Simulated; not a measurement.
# Ge6Cr2Tm, PBE: a self-consistent calculation at fixed positions

Program: an electronic-structure code (development build), plane waves with its own PAW datasets. The cell is a known structure type with other elements put in, at an estimated volume. It was generated, and needn't be a real material.

## Input

Lengths are in Å, energies in eV and positions fractional. Keys for the starting density, mixing and convergence are left out.

```yaml
crystal:
  lattice:
    - [-1.897096, 3.959392, 5.024481]
    - [3.794192, 0.0, 0.0]
    - [1.897096, 3.959392, -5.024481]
  atoms:
    - { symbol: Ge, position: [0.5396, 0.3031, 0.9334] }
    - { symbol: Ge, position: [0.0666, 0.3031, 0.4604] }
    - { symbol: Ge, position: [0.4604, 0.6969, 0.0666] }
    - { symbol: Ge, position: [0.9334, 0.6969, 0.5396] }
    - { symbol: Cr, position: [0.3459, 0.8459, 0.6541] }
    - { symbol: Cr, position: [0.6541, 0.1541, 0.3459] }
    - { symbol: Tm, position: [0.0, 0.0, 0.0] }
    - { symbol: Ge, position: [0.6423, 0.5, 0.6423] }
    - { symbol: Ge, position: [0.3577, 0.5, 0.3577] }
kpoints:
  mp_grid: { grid: [3, 5, 3], shift: [0.0, 0.5, 0.0] }
magnetization:
  spin_polarized: false
scf:
  occupations: { method: fermi_dirac, width: 0.0984 }
  lower_state_search: "off"
hamiltonian:
  pseudopotentials: { kind: paw }
  xc: pbe
basis:
  ecutwfc: 420
```

## Result

- Free energy: -45428.6420 eV per cell, -5047.6269 eV per atom (its zero depends on the PAW datasets)
- Energy extrapolated to zero smearing: -45428.3637 eV per cell
- Valence electrons: 135
- k-points at the start of the run: 16
- Spin: not polarised

Electrons near each atom are the smooth valence density's integral over a sphere (radii in Å: Ge 1.40, Cr 1.40, Tm 1.40). The spheres may overlap, only waves up to 11 Å⁻¹ are summed, and the values aren't ionic charges.

| Atom | Electrons |
|---|---|
| Ge 1 | 13.85 |
| Ge 2 | 13.85 |
| Ge 3 | 13.85 |
| Ge 4 | 13.85 |
| Cr 5 | 13.53 |
| Cr 6 | 13.53 |
| Tm 7 | 20.74 |
| Ge 8 | 13.92 |
| Ge 9 | 13.92 |

Long-wave Fourier components of the smooth valence density, as its integral over the cell times exp(-iG·r), in electrons:

| h k l | d, Å | Re | Im |
|---|---|---|---|
| 0 0 1 | 6.220 | -10.9 | 0.00 |
| 1 0 0 | 6.220 | -10.9 | 0.00 |
| 1 0 -1 | 5.024 | -2.79 | 0.00 |
| 1 0 1 | 3.959 | -8.39 | 0.00 |
| 0 1 0 | 3.550 | -6.05 | 0.00 |
| 1 -1 -1 | 3.550 | -6.04 | 0.00 |
| 0 1 1 | 3.422 | 12.9 | 0.00 |
| 1 -1 0 | 3.422 | 12.9 | 0.00 |
| 0 0 2 | 3.110 | 35.5 | 0.00 |
| 2 0 0 | 3.110 | 35.5 | 0.00 |
| 1 0 -2 | 3.085 | 25.2 | 0.00 |
| 2 0 -1 | 3.085 | 25.2 | 0.00 |
| 0 1 -1 | 2.828 | 30.9 | 0.00 |
| 1 1 0 | 2.828 | 30.9 | 0.00 |

This state isn't known to be the ground state.
